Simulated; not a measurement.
# AsNH4, a composed functional: a self-consistent calculation at fixed positions

Program: an electronic-structure code (development build), plane waves with its own PAW datasets. The system is an isolated atom, molecule or cluster in a periodic box.

## Input

Lengths are in Å, energies in eV and positions fractional. Keys for the starting density, mixing and convergence are left out.

```yaml
crystal:
  lattice:
    - [13.821696, 0.0, 0.0]
    - [0.0, 14.10136, 0.0]
    - [0.0, 0.0, 14.671944]
  atoms:
    - { symbol: As, position: [0.430217066, 0.493243061, 0.454218537] }
    - { symbol: "N", position: [0.496394595, 0.486990815, 0.566517303] }
    - { symbol: H, position: [0.479551444, 0.578315152, 0.420098027] }
    - { symbol: H, position: [0.49215541, 0.422062834, 0.405285738] }
    - { symbol: H, position: [0.481684276, 0.421684848, 0.594714262] }
    - { symbol: H, position: [0.569782934, 0.485066061, 0.551601025] }
kpoints:
  mp_grid: { grid: [1, 1, 1], shift: [0, 0, 0] }
magnetization:
  spin_polarized: false
scf:
  occupations: { method: fermi_dirac }
hamiltonian:
  pseudopotentials: { kind: paw }
  xc:
    exchange: pbe
    correlation: pbe
    exx: { coeff: 0.246, omega: 0.178 }
basis:
  ecutwfc: 420
```

## Result

- Free energy: -5304.6077 eV per cell, -884.1013 eV per atom (its zero depends on the PAW datasets)
- Valence electrons: 24
- k-points at the start of the run: 1
- Spin: not polarised

Electrons near each atom are the smooth valence density's integral over a sphere (radii in Å: As 1.40, N 1.02, H 0.66). The spheres may overlap, only waves up to 11 Å⁻¹ are summed, and the values aren't ionic charges.

| Atom | Electrons |
|---|---|
| As 1 | 14.62 |
| N 2 | 5.28 |
| H 3 | 0.74 |
| H 4 | 0.73 |
| H 5 | 0.94 |
| H 6 | 0.93 |

Long-wave Fourier components of the smooth valence density, as its integral over the cell times exp(-iG·r), in electrons:

| h k l | d, Å | Re | Im |
|---|---|---|---|
| 0 0 1 | 14.672 | -22.0 | -2.30 |
| 0 1 0 | 14.101 | -23.1 | -1.49 |
| 1 0 0 | 13.822 | -22.0 | -6.27 |
| 0 1 1 | 10.167 | 21.4 | 3.50 |
| 0 1 -1 | 10.167 | 21.1 | -0.86 |
| 1 0 1 | 10.061 | 18.3 | 7.74 |
| 1 0 -1 | 10.061 | 21.9 | 4.00 |
| 1 1 0 | 9.871 | 20.9 | 7.50 |
| 1 -1 0 | 9.871 | 21.4 | 4.71 |
| 1 1 1 | 8.190 | -17.5 | -8.67 |
| 1 1 -1 | 8.190 | -20.8 | -5.24 |
| 1 -1 1 | 8.190 | -17.7 | -6.30 |
| 1 -1 -1 | 8.190 | -21.5 | -2.68 |
| 0 0 2 | 7.336 | 16.6 | 4.28 |

This state isn't known to be the ground state.
